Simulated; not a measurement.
# Cu2Rh4S8, r2SCAN: a self-consistent calculation at fixed positions

Program: an electronic-structure code (development build), plane waves with its own PAW datasets. The cell matches entry 9012150 of the Crystallography Open Database, at 1.025 times its volume per atom.

## Input

Lengths are in Å, energies in eV and positions fractional. Keys for the starting density, mixing and convergence are left out.

```yaml
crystal:
  lattice:
    - [0.0, 4.93663444, 4.93663444]
    - [4.93663444, 0.0, 4.93663444]
    - [4.93663444, 4.93663444, 0.0]
  atoms:
    - { symbol: Cu, position: [0.0, 0.0, 0.0] }
    - { symbol: Cu, position: [0.25, 0.25, 0.25] }
    - { symbol: Rh, position: [0.625, 0.625, 0.625] }
    - { symbol: Rh, position: [0.125, 0.625, 0.625] }
    - { symbol: Rh, position: [0.625, 0.625, 0.125] }
    - { symbol: Rh, position: [0.625, 0.125, 0.625] }
    - { symbol: S, position: [0.384, 0.384, 0.384] }
    - { symbol: S, position: [0.402, 0.866, 0.866] }
    - { symbol: S, position: [0.384, 0.384, 0.848] }
    - { symbol: S, position: [0.866, 0.402, 0.866] }
    - { symbol: S, position: [0.848, 0.384, 0.384] }
    - { symbol: S, position: [0.866, 0.866, 0.866] }
    - { symbol: S, position: [0.384, 0.848, 0.384] }
    - { symbol: S, position: [0.866, 0.866, 0.402] }
kpoints:
  mp_grid: { grid: [3, 3, 3], shift: [0.0, 0.0, 0.0] }
magnetization:
  spin_polarized: false
scf:
  occupations: { method: fermi_dirac, width: 0.0148 }
  lower_state_search: "off"
hamiltonian:
  pseudopotentials: { kind: paw }
  xc: r2scan
basis:
  ecutwfc: 500
```

## Result

- Free energy: -46178.1778 eV per cell, -3298.4413 eV per atom (its zero depends on the PAW datasets)
- Energy extrapolated to zero smearing: -46178.1747 eV per cell
- Valence electrons: 154
- k-points at the start of the run: 4
- Spin: not polarised

Electrons near each atom are the smooth valence density's integral over a sphere (radii in Å: Cu 1.40, Rh 1.40, S 1.32). The spheres may overlap, only waves up to 11 Å⁻¹ are summed, and the values aren't ionic charges.

| Atom | Electrons |
|---|---|
| Cu 1 | 18.74 |
| Cu 2 | 18.74 |
| Rh 3 | 16.48 |
| Rh 4 | 16.48 |
| Rh 5 | 16.48 |
| Rh 6 | 16.48 |
| S 7 | 5.48 |
| S 8 | 5.48 |
| S 9 | 5.48 |
| S 10 | 5.48 |
| S 11 | 5.48 |
| S 12 | 5.48 |
| S 13 | 5.48 |
| S 14 | 5.48 |

Long-wave Fourier components of the smooth valence density, as its integral over the cell times exp(-iG·r), in electrons:

| h k l | d, Å | Re | Im |
|---|---|---|---|
| 0 0 1 | 5.700 | -5.66 | 5.66 |
| 0 1 0 | 5.700 | -5.66 | 5.66 |
| 1 0 0 | 5.700 | -5.66 | 5.66 |
| 1 1 1 | 5.700 | -5.66 | -5.66 |
| 0 1 -1 | 3.491 | 31.2 | 0.00 |
| 1 0 -1 | 3.491 | 31.2 | 0.00 |
| 1 1 2 | 3.491 | 31.2 | 0.00 |
| 1 2 1 | 3.491 | 31.2 | 0.00 |
| 1 -1 0 | 3.491 | 31.2 | 0.00 |
| 2 1 1 | 3.491 | 31.2 | 0.00 |
| 0 1 2 | 2.977 | 29.1 | 29.1 |
| 0 2 1 | 2.977 | 29.1 | 29.1 |
| 1 0 2 | 2.977 | 29.1 | 29.1 |
| 1 1 -1 | 2.977 | 29.1 | -29.1 |

This state isn't known to be the ground state.
